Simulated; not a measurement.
# MgK2H4, PBE: a self-consistent calculation at fixed positions

Program: an electronic-structure code (development build), plane waves with its own PAW datasets. The cell is strained, with displaced atoms. It was generated, and needn't be a real material.

## Input

Lengths are in Å, energies in eV and positions fractional. Keys for the starting density, mixing and convergence are left out.

```yaml
crystal:
  lattice:
    - [-0.028446, 3.921145, -0.02017]
    - [3.965253, -0.028446, -0.067072]
    - [2.081341, 1.980313, -6.648946]
  atoms:
    - { symbol: Mg, position: [0.976897, 0.963735, 0.025859] }
    - { symbol: K, position: [0.369925, 0.392144, 0.295006] }
    - { symbol: K, position: [0.670282, 0.596279, 0.696677] }
    - { symbol: H, position: [0.19577, 0.157562, 0.703471] }
    - { symbol: H, position: [0.897789, 0.837407, 0.279552] }
    - { symbol: H, position: [0.511331, 0.021847, 0.978733] }
    - { symbol: H, position: [0.022364, 0.507753, 0.989474] }
kpoints:
  mp_grid: { grid: [5, 5, 3], shift: [0.0, 0.0, 0.5] }
magnetization:
  spin_polarized: false
scf:
  occupations: { method: fermi_dirac }
  lower_state_search: "off"
hamiltonian:
  pseudopotentials: { kind: paw }
  xc: pbe
basis:
  ecutwfc: 420
```

## Result

- Free energy: -5064.0929 eV per cell, -723.4418 eV per atom (its zero depends on the PAW datasets)
- Energy extrapolated to zero smearing: -5064.0929 eV per cell
- Valence electrons: 32
- k-points at the start of the run: 38
- Spin: not polarised

Electrons near each atom are the smooth valence density's integral over a sphere (radii in Å: Mg 1.40, K 1.40, H 0.66). The spheres may overlap, only waves up to 11 Å⁻¹ are summed, and the values aren't ionic charges.

| Atom | Electrons |
|---|---|
| Mg 1 | 9.18 |
| K 2 | 7.88 |
| K 3 | 7.88 |
| H 4 | 0.63 |
| H 5 | 0.69 |
| H 6 | 0.67 |
| H 7 | 0.67 |

Long-wave Fourier components of the smooth valence density, as its integral over the cell times exp(-iG·r), in electrons:

| h k l | d, Å | Re | Im |
|---|---|---|---|
| 0 0 1 | 6.602 | 5.83 | -1.34 |
| 0 1 1 | 3.832 | 5.15 | 0.35 |
| 1 0 1 | 3.769 | 1.84 | 0.18 |
| 0 1 0 | 3.761 | -1.08 | 1.35 |
| 1 0 0 | 3.748 | 1.74 | 1.63 |
| 0 0 2 | 3.301 | -1.87 | -2.74 |
| 0 1 2 | 2.997 | 15.6 | 0.04 |
| 1 0 2 | 2.943 | 14.8 | -1.86 |
| 1 0 -1 | 2.912 | 14.5 | 1.24 |
| 0 1 -1 | 2.897 | 12.9 | 2.71 |
| 1 -1 0 | 2.808 | 15.8 | -2.50 |
| 1 1 1 | 2.767 | 15.6 | 0.69 |
| 1 -1 -1 | 2.599 | -0.01 | 1.74 |
| 1 1 2 | 2.581 | 0.07 | 0.54 |

This state isn't known to be the ground state.
